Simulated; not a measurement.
# Bi8Zr4, r2SCAN: a self-consistent calculation at fixed positions

Program: an electronic-structure code (development build), plane waves with its own PAW datasets. The cell is a known structure type with other elements put in, at an estimated volume. It was generated, and needn't be a real material.

## Input

Lengths are in Å, energies in eV and positions fractional. Keys for the starting density, mixing and convergence are left out.

```yaml
crystal:
  lattice:
    - [6.24075, 0.0, 0.0]
    - [-3.120375, 5.404653, 0.0]
    - [0.0, 0.0, 9.833805]
  atoms:
    - { symbol: Bi, position: [0.0, 0.0, 0.0] }
    - { symbol: Bi, position: [0.0, 0.0, 0.5] }
    - { symbol: Zr, position: [0.3333, 0.6667, 0.063] }
    - { symbol: Zr, position: [0.6666, 0.3333, 0.563] }
    - { symbol: Zr, position: [0.3333, 0.6667, 0.437] }
    - { symbol: Zr, position: [0.6667, 0.3334, 0.937] }
    - { symbol: Bi, position: [0.833, 0.666, 0.25] }
    - { symbol: Bi, position: [0.167, 0.833, 0.75] }
    - { symbol: Bi, position: [0.334, 0.167, 0.25] }
    - { symbol: Bi, position: [0.167, 0.334, 0.75] }
    - { symbol: Bi, position: [0.833, 0.167, 0.25] }
    - { symbol: Bi, position: [0.666, 0.833, 0.75] }
kpoints:
  mp_grid: { grid: [4, 4, 2], shift: [0.0, 0.0, 0.0] }
magnetization:
  spin_polarized: false
scf:
  occupations: { method: fermi_dirac }
  lower_state_search: "off"
hamiltonian:
  pseudopotentials: { kind: paw }
  xc: r2scan
basis:
  ecutwfc: 500
```

## Result

- Free energy: -116061.6885 eV per cell, -9671.8074 eV per atom (its zero depends on the PAW datasets)
- Energy extrapolated to zero smearing: -116061.5236 eV per cell
- Valence electrons: 168
- k-points at the start of the run: 14
- Spin: not polarised

Electrons near each atom are the smooth valence density's integral over a sphere (radii in Å: Bi 1.40, Zr 1.40). The spheres may overlap, only waves up to 11 Å⁻¹ are summed, and the values aren't ionic charges.

| Atom | Electrons |
|---|---|
| Bi 1 | 12.97 |
| Bi 2 | 12.97 |
| Zr 3 | 9.72 |
| Zr 4 | 9.72 |
| Zr 5 | 9.72 |
| Zr 6 | 9.72 |
| Bi 7 | 12.94 |
| Bi 8 | 12.94 |
| Bi 9 | 12.94 |
| Bi 10 | 12.94 |
| Bi 11 | 12.94 |
| Bi 12 | 12.94 |

Long-wave Fourier components of the smooth valence density, as its integral over the cell times exp(-iG·r), in electrons:

| h k l | d, Å | Re | Im |
|---|---|---|---|
| 0 1 0 | 5.405 | 17.2 | 0.00 |
| 1 0 0 | 5.405 | 17.2 | 0.00 |
| 1 -1 0 | 5.405 | 17.2 | -0.01 |
| 0 0 2 | 4.917 | -21.0 | 0.00 |
| 0 1 1 | 4.736 | -8.05 | 0.00 |
| 0 1 -1 | 4.736 | 8.04 | 0.00 |
| 1 0 1 | 4.736 | 8.05 | 0.00 |
| 1 0 -1 | 4.736 | -8.04 | 0.00 |
| 1 -1 1 | 4.736 | -8.05 | 0.00 |
| 1 -1 -1 | 4.736 | 8.05 | 0.00 |
| 0 1 2 | 3.637 | -0.36 | 0.00 |
| 0 1 -2 | 3.637 | -0.36 | 0.00 |
| 1 0 2 | 3.637 | -0.36 | 0.00 |
| 1 0 -2 | 3.637 | -0.36 | 0.00 |

This state isn't known to be the ground state.
